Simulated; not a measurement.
# HgLi, LDA with spin-orbit coupling: a self-consistent calculation at fixed positions

Program: an electronic-structure code (development build), plane waves with its own PAW datasets. The cell is a known structure type with other elements put in, then strained and with its atoms displaced. It was generated, and needn't be a real material.

## Input

Lengths are in Å, energies in eV and positions fractional. Keys for the starting density, mixing and convergence are left out.

```yaml
crystal:
  lattice:
    - [3.262305, -0.00816, -0.024244]
    - [-0.00816, 3.251177, 0.035796]
    - [-0.024244, 0.035796, 3.242066]
  atoms:
    - { symbol: Hg, position: [0.045076, 0.982361, 0.994994] }
    - { symbol: Li, position: [0.46262, 0.450085, 0.568376] }
kpoints:
  mp_grid: { grid: [6, 6, 6], shift: [0.5, 0.5, 0.5] }
magnetization:
  noncollinear: true
  spin_orbit: true
scf:
  occupations: { method: gaussian, width: 0.2366 }
hamiltonian:
  pseudopotentials: { kind: paw_fr }
  xc: lda
basis:
  ecutwfc: 420
```

## Result

- Free energy: -13763.9971 eV per cell, -6881.9986 eV per atom (its zero depends on the PAW datasets)
- Energy extrapolated to zero smearing: -13763.9896 eV per cell
- Valence electrons: 23
- k-points at the start of the run: 108
- Spin: spinor wavefunctions, with every site's spin moment under 0.01 μB

Electrons near each atom are the smooth valence density's integral over a sphere (radii in Å: Hg 1.40, Li 1.40). The spheres may overlap, only waves up to 11 Å⁻¹ are summed, and the values aren't ionic charges.

| Atom | Electrons |
|---|---|
| Hg 1 | 18.63 |
| Li 2 | 2.93 |

Long-wave Fourier components of the smooth valence density, as its integral over the cell times exp(-iG·r), in electrons:

| h k l | d, Å | Re | Im |
|---|---|---|---|
| 1 0 0 | 3.262 | 10.9 | -4.21 |
| 0 1 0 | 3.251 | 11.4 | 0.85 |
| 0 0 1 | 3.241 | 11.5 | 1.26 |
| 0 1 1 | 2.321 | 11.0 | 1.17 |
| 1 0 -1 | 2.316 | 10.3 | -1.97 |
| 1 -1 0 | 2.308 | 10.3 | -3.75 |
| 1 1 0 | 2.297 | 10.6 | -0.79 |
| 1 0 1 | 2.282 | 10.6 | -2.63 |
| 0 1 -1 | 2.270 | 10.4 | 1.79 |
| 1 -1 -1 | 1.904 | 5.10 | -3.43 |
| 1 1 1 | 1.879 | 5.44 | -1.15 |
| 1 1 -1 | 1.870 | 5.94 | -2.58 |
| 1 -1 1 | 1.857 | 5.11 | -1.71 |
| 2 0 0 | 1.631 | 5.59 | -2.23 |

This state isn't known to be the ground state.
